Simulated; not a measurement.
# Ni2Sn2Ti2, a composed functional: a self-consistent calculation at fixed positions

Program: an electronic-structure code (development build), plane waves with its own PAW datasets. The cell is strained, with displaced atoms. It was generated, and needn't be a real material.

## Input

Lengths are in Å, energies in eV and positions fractional. Keys for the starting density, mixing and convergence are left out.

```yaml
crystal:
  lattice:
    - [-5.999322, 3.000552, 3.013252]
    - [3.000199, 0.007555, 3.006771]
    - [3.003067, 3.002678, 0.004686]
  atoms:
    - { symbol: Ni, position: [0.321576, 0.79422, 0.713852] }
    - { symbol: Ni, position: [0.800209, 0.384529, 0.22451] }
    - { symbol: Sn, position: [0.105373, 0.401634, 0.408325] }
    - { symbol: Sn, position: [0.629041, 0.913734, 0.854641] }
    - { symbol: Ti, position: [0.987696, 0.95249, 0.002632] }
    - { symbol: Ti, position: [0.536429, 0.551022, 0.421712] }
kpoints:
  mp_grid: { grid: [3, 5, 5], shift: [0.0, 0.5, 0.0] }
magnetization:
  spin_polarized: false
scf:
  occupations: { method: gaussian, width: 0.2439 }
  lower_state_search: "off"
hamiltonian:
  pseudopotentials: { kind: paw }
  xc: { exchange: b88, correlation: lda }
basis:
  ecutwfc: 420
```

## Result

- Free energy: -29010.3556 eV per cell, -4835.0593 eV per atom (its zero depends on the PAW datasets)
- Energy extrapolated to zero smearing: -29010.3109 eV per cell
- Valence electrons: 88
- k-points at the start of the run: 38
- Spin: not polarised

Electrons near each atom are the smooth valence density's integral over a sphere (radii in Å: Ni 1.38, Sn 1.40, Ti 1.40). The spheres may overlap, only waves up to 11 Å⁻¹ are summed, and the values aren't ionic charges.

| Atom | Electrons |
|---|---|
| Ni 1 | 17.85 |
| Ni 2 | 18.18 |
| Sn 3 | 12.97 |
| Sn 4 | 13.15 |
| Ti 5 | 11.30 |
| Ti 6 | 11.05 |

Long-wave Fourier components of the smooth valence density, as the integral over the cell of the density times exp(-iG·r), in electrons:

| h k l | d, Å | Re | Im |
|---|---|---|---|
| 1 0 0 | 6.939 | -0.62 | 5.47 |
| 1 -1 -1 | 3.622 | 15.1 | -0.44 |
| 0 1 0 | 3.621 | -6.58 | 8.97 |
| 0 0 1 | 3.618 | -2.07 | -1.94 |
| 0 1 1 | 3.473 | -5.49 | 31.5 |
| 2 0 0 | 3.470 | -3.69 | -0.34 |
| 1 0 -1 | 3.466 | -11.8 | 29.0 |
| 1 -1 0 | 3.461 | -15.6 | 11.8 |
| 1 1 0 | 3.007 | 12.5 | -20.3 |
| 2 -1 -1 | 3.001 | 20.9 | -20.2 |
| 1 0 1 | 3.000 | 24.9 | -2.96 |
| 1 1 1 | 2.761 | -4.71 | 6.62 |
| 2 0 -1 | 2.756 | 1.53 | 6.02 |
| 2 -1 0 | 2.750 | 8.88 | -1.46 |

This state isn't known to be the ground state. Spin polarisation was switched off, and a magnetic state may lie much lower.
